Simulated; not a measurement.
# Sm2Bi2, PBE: a self-consistent calculation at fixed positions

Program: an electronic-structure code (development build), plane waves with its own PAW datasets. The cell is strained, with displaced atoms. It was generated, and needn't be a real material.

## Input

Lengths are in Å, energies in eV and positions fractional. Keys for the starting density, mixing and convergence are left out.

```yaml
crystal:
  lattice:
    - [-3.059798, 6.196794, 3.151778]
    - [3.094792, 0.035586, 3.1156]
    - [3.121896, 3.125206, 0.008481]
  atoms:
    - { symbol: Sm, position: [0.986918, 0.895311, 0.112708] }
    - { symbol: Sm, position: [0.511321, 0.560521, 0.916481] }
    - { symbol: Bi, position: [0.253088, 0.80081, 0.45086] }
    - { symbol: Bi, position: [0.753629, 0.262566, 0.432799] }
kpoints:
  mp_grid: { grid: [3, 5, 5], shift: [0.0, 0.5, 0.0] }
magnetization:
  spin_polarized: true
scf:
  occupations: { method: gaussian, width: 0.2568 }
hamiltonian:
  pseudopotentials: { kind: paw }
  xc: pbe
basis:
  ecutwfc: 420
```

## Result

- Free energy: -41283.6401 eV per cell, -10320.9100 eV per atom (its zero depends on the PAW datasets)
- Energy extrapolated to zero smearing: -41283.3991 eV per cell
- Valence electrons: 62
- k-points at the start of the run: 38
- Spin: collinear
- Total spin moment of the cell: about 0.0 μB

Electrons near each atom are the smooth valence density's integral over a sphere (radii in Å: Sm 1.40, Bi 1.40). The spheres may overlap, only waves up to 11 Å⁻¹ are summed, and the values aren't ionic charges. The spin moments are the program's own, from other spheres that don't overlap.

| Atom | Electrons | Spin moment, μB |
|---|---|---|
| Sm 1 | 13.92 | -5.43 |
| Sm 2 | 13.81 | 5.49 |
| Bi 3 | 13.11 | 0.00 |
| Bi 4 | 13.21 | 0.00 |

Long-wave Fourier components of the smooth valence density, as its integral over the cell times exp(-iG·r), in electrons:

| h k l | d, Å | Re | Im |
|---|---|---|---|
| 1 0 0 | 7.170 | 0.04 | 2.15 |
| 0 1 1 | 3.755 | -3.32 | -2.61 |
| 1 0 1 | 3.751 | 0.13 | -10.5 |
| 0 1 0 | 3.742 | 0.88 | 9.87 |
| 1 1 1 | 3.612 | 1.85 | -1.65 |
| 0 0 1 | 3.599 | -1.17 | -8.32 |
| 2 0 0 | 3.585 | 1.17 | 1.02 |
| 1 -1 0 | 3.557 | -0.27 | -5.73 |
| 1 1 0 | 3.120 | 30.8 | -1.46 |
| 2 0 1 | 3.103 | 31.5 | 3.94 |
| 1 -1 -1 | 3.099 | 33.5 | -3.76 |
| 2 1 1 | 2.872 | 2.46 | 1.23 |
| 1 0 -1 | 2.860 | -1.83 | 10.9 |
| 2 -1 0 | 2.822 | -2.56 | -6.14 |

This state isn't known to be the ground state. An open f shell has many self-consistent states, and a run often ends in a higher one.
